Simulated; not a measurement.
# La2In2Se4O2, a composed functional: a self-consistent calculation at fixed positions

Program: an electronic-structure code (development build), plane waves with its own PAW datasets. The cell is a known structure type with other elements put in, at an estimated volume, with no exact symmetry. It was generated, and needn't be a real material.

## Input

Lengths are in Å, energies in eV and positions fractional. Keys for the starting density, mixing and convergence are left out.

```yaml
crystal:
  lattice:
    - [4.05329755, -0.08216255, 0.00317104]
    - [-0.081813, 4.02416225, -0.04255862]
    - [0.00985366, -0.13280803, 12.83531787]
  atoms:
    - { symbol: La, position: [0.268945, 0.222412, 0.091399] }
    - { symbol: La, position: [0.773215, 0.819907, 0.898548] }
    - { symbol: In, position: [0.230904, 0.272346, 0.611339] }
    - { symbol: In, position: [0.788672, 0.772836, 0.409491] }
    - { symbol: Se, position: [0.236543, 0.290654, 0.419221] }
    - { symbol: Se, position: [0.726755, 0.741217, 0.564917] }
    - { symbol: Se, position: [0.232829, 0.266184, 0.798973] }
    - { symbol: Se, position: [0.734012, 0.742688, 0.203913] }
    - { symbol: O, position: [0.774653, 0.24915, 0.000819] }
    - { symbol: O, position: [0.235122, 0.711497, 0.988222] }
kpoints:
  mp_grid: { grid: [5, 5, 2], shift: [0.0, 0.5, 0.0] }
magnetization:
  spin_polarized: false
scf:
  occupations: { method: fermi_dirac, width: 0.036 }
  lower_state_search: "off"
hamiltonian:
  pseudopotentials: { kind: paw }
  xc: { exchange: { b88: 0.61, pbe: 0.39 }, correlation: pbe }
basis:
  ecutwfc: 420
```

## Result

- Free energy: -46797.6530 eV per cell, -4679.7653 eV per atom (its zero depends on the PAW datasets)
- Energy extrapolated to zero smearing: -46797.6530 eV per cell
- Valence electrons: 124
- k-points at the start of the run: 26
- Spin: not polarised

Electrons near each atom are the smooth valence density's integral over a sphere (radii in Å: La 1.40, In 1.40, Se 1.40, O 0.95). The spheres may overlap, only waves up to 11 Å⁻¹ are summed, and the values aren't ionic charges.

| Atom | Electrons |
|---|---|
| La 1 | 8.31 |
| La 2 | 8.44 |
| In 3 | 11.55 |
| In 4 | 12.02 |
| Se 5 | 15.18 |
| Se 6 | 15.67 |
| Se 7 | 15.19 |
| Se 8 | 15.05 |
| O 9 | 5.75 |
| O 10 | 5.70 |

Long-wave Fourier components of the smooth valence density, as its integral over the cell times exp(-iG·r), in electrons:

| h k l | d, Å | Re | Im |
|---|---|---|---|
| 0 0 1 | 12.833 | -10.1 | 0.74 |
| 0 0 2 | 6.417 | 17.5 | 2.50 |
| 0 0 3 | 4.278 | -12.1 | -0.56 |
| 1 0 0 | 4.051 | 4.14 | -0.30 |
| 0 1 0 | 4.021 | -3.36 | -0.13 |
| 1 0 1 | 3.864 | 16.9 | 0.26 |
| 1 0 -1 | 3.862 | -17.9 | -3.15 |
| 0 1 -1 | 3.860 | -12.8 | -2.40 |
| 0 1 1 | 3.814 | 21.3 | -2.53 |
| 0 1 -2 | 3.440 | -6.81 | 2.11 |
| 1 0 2 | 3.427 | 9.30 | 8.59 |
| 1 0 -2 | 3.424 | -6.27 | -2.64 |
| 0 1 2 | 3.376 | 6.02 | 3.75 |
| 0 0 4 | 3.208 | -7.26 | 2.33 |

This state isn't known to be the ground state.
